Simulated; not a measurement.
# Cr2Cl4, PBE +U: a self-consistent calculation at fixed positions

Program: an electronic-structure code (development build), plane waves with its own PAW datasets. The cell matches entry 2310476 of the Crystallography Open Database, at 1.049 times its volume per atom.

## Input

Lengths are in Å, energies in eV and positions fractional. Keys for the starting density, mixing and convergence are left out.

```yaml
crystal:
  lattice:
    - [6.726753, 0.0, 0.0]
    - [0.0, 6.052147, 0.0]
    - [0.0, 0.0, 3.535584]
  atoms:
    - { symbol: Cr, position: [0.0, 0.0, 0.0] }
    - { symbol: Cr, position: [0.5, 0.5, 0.5] }
    - { symbol: Cl, position: [0.359, 0.27, 0.0] }
    - { symbol: Cl, position: [0.641, 0.73, 0.0] }
    - { symbol: Cl, position: [0.859, 0.23, 0.5] }
    - { symbol: Cl, position: [0.141, 0.77, 0.5] }
kpoints:
  mp_grid: { grid: [3, 3, 5], shift: [0.5, 0.5, 0.0] }
magnetization:
  spin_polarized: false
scf:
  occupations: { method: fermi_dirac }
  lower_state_search: "off"
hamiltonian:
  pseudopotentials: { kind: paw }
  xc: pbe
  hubbard:
    projectors: all-electron-ortho-atomic
    sites: [{ species: Cr, l: d, u_eff: 6.77 }]
basis:
  ecutwfc: 420
```

## Result

- Free energy: -11068.7926 eV per cell, -1844.7988 eV per atom (its zero depends on the PAW datasets)
- Energy extrapolated to zero smearing: -11068.7926 eV per cell
- Valence electrons: 56
- k-points at the start of the run: 12
- Spin: not polarised

Electrons near each atom are the smooth valence density's integral over a sphere (radii in Å: Cr 1.40, Cl 1.28). The spheres may overlap, only waves up to 11 Å⁻¹ are summed, and the values aren't ionic charges.

| Atom | Electrons |
|---|---|
| Cr 1 | 12.83 |
| Cr 2 | 12.83 |
| Cl 3 | 6.27 |
| Cl 4 | 6.27 |
| Cl 5 | 6.27 |
| Cl 6 | 6.27 |

Eigenvalues of the Hubbard occupation matrices (for one spin):

- Cr 1 3d: 0.03 0.07 0.17 0.99 0.99
- Cr 2 3d: 0.03 0.07 0.17 0.99 0.99

Long-wave Fourier components of the smooth valence density, as its integral over the cell times exp(-iG·r), in electrons:

| h k l | d, Å | Re | Im |
|---|---|---|---|
| 1 1 0 | 4.499 | 24.1 | 0.00 |
| 1 -1 0 | 4.499 | 24.1 | 0.00 |
| 2 0 0 | 3.363 | 16.7 | 0.00 |
| 1 0 1 | 3.130 | 9.36 | 0.00 |
| 1 0 -1 | 3.130 | 9.36 | 0.00 |
| 0 1 1 | 3.053 | 16.7 | 0.00 |
| 0 1 -1 | 3.053 | 16.7 | 0.00 |
| 0 2 0 | 3.026 | 4.95 | 0.00 |
| 2 1 0 | 2.940 | 13.3 | 0.00 |
| 2 -1 0 | 2.940 | -13.3 | 0.00 |
| 1 1 1 | 2.780 | -9.47 | 0.00 |
| 1 1 -1 | 2.780 | -9.47 | 0.00 |
| 1 -1 1 | 2.780 | 9.47 | 0.00 |
| 1 -1 -1 | 2.780 | 9.47 | 0.00 |

This state isn't known to be the ground state.
